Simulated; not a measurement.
# B2F6SrMo, r2SCAN: a self-consistent calculation at fixed positions

Program: an electronic-structure code (development build), plane waves with its own PAW datasets. The cell is a known structure type with other elements put in, at an estimated volume. It was generated, and needn't be a real material.

## Input

Lengths are in Å, energies in eV and positions fractional. Keys for the starting density, mixing and convergence are left out.

```yaml
crystal:
  lattice:
    - [0.0, 3.94824793, 3.94824793]
    - [3.94824793, 0.0, 3.94824793]
    - [3.94824793, 3.94824793, 0.0]
  atoms:
    - { symbol: B, position: [0.25, 0.25, 0.25] }
    - { symbol: B, position: [0.75, 0.75, 0.75] }
    - { symbol: F, position: [0.765, 0.235, 0.235] }
    - { symbol: F, position: [0.235, 0.765, 0.235] }
    - { symbol: F, position: [0.235, 0.765, 0.765] }
    - { symbol: F, position: [0.765, 0.235, 0.765] }
    - { symbol: F, position: [0.235, 0.235, 0.765] }
    - { symbol: F, position: [0.765, 0.765, 0.235] }
    - { symbol: Sr, position: [0.5, 0.5, 0.5] }
    - { symbol: Mo, position: [0.0, 0.0, 0.0] }
kpoints:
  mp_grid: { grid: [4, 4, 4], shift: [0.0, 0.0, 0.0] }
magnetization:
  spin_polarized: false
scf:
  occupations: { method: gaussian, width: 0.0969 }
  lower_state_search: "off"
hamiltonian:
  pseudopotentials: { kind: paw }
  xc: r2scan
basis:
  ecutwfc: 500
```

## Result

- Free energy: -13685.3506 eV per cell, -1368.5351 eV per atom (its zero depends on the PAW datasets)
- Energy extrapolated to zero smearing: -13685.3214 eV per cell
- Valence electrons: 72
- k-points at the start of the run: 8
- Spin: not polarised

Electrons near each atom are the smooth valence density's integral over a sphere (radii in Å: B 1.15, F 0.96, Sr 1.40, Mo 1.40). The spheres may overlap, only waves up to 11 Å⁻¹ are summed, and the values aren't ionic charges.

| Atom | Electrons |
|---|---|
| B 1 | 1.94 |
| B 2 | 1.94 |
| F 3 | 6.86 |
| F 4 | 6.86 |
| F 5 | 6.86 |
| F 6 | 6.86 |
| F 7 | 6.86 |
| F 8 | 6.86 |
| Sr 9 | 8.82 |
| Mo 10 | 14.32 |

Long-wave Fourier components of the smooth valence density, as its integral over the cell times exp(-iG·r), in electrons:

| h k l | d, Å | Re | Im |
|---|---|---|---|
| 0 0 1 | 4.559 | 6.97 | 0.00 |
| 0 1 0 | 4.559 | 6.97 | 0.00 |
| 1 0 0 | 4.559 | 6.97 | 0.00 |
| 1 1 1 | 4.559 | 6.97 | 0.00 |
| 0 1 1 | 3.948 | 24.6 | 0.00 |
| 1 0 1 | 3.948 | 24.6 | 0.00 |
| 1 1 0 | 3.948 | 24.6 | 0.00 |
| 0 1 -1 | 2.792 | 3.26 | 0.00 |
| 1 0 -1 | 2.792 | 3.26 | 0.00 |
| 1 1 2 | 2.792 | 3.26 | 0.00 |
| 1 2 1 | 2.792 | 3.26 | 0.00 |
| 1 -1 0 | 2.792 | 3.26 | 0.00 |
| 2 1 1 | 2.792 | 3.26 | 0.00 |
| 0 1 2 | 2.381 | 1.57 | 0.00 |

This state isn't known to be the ground state.
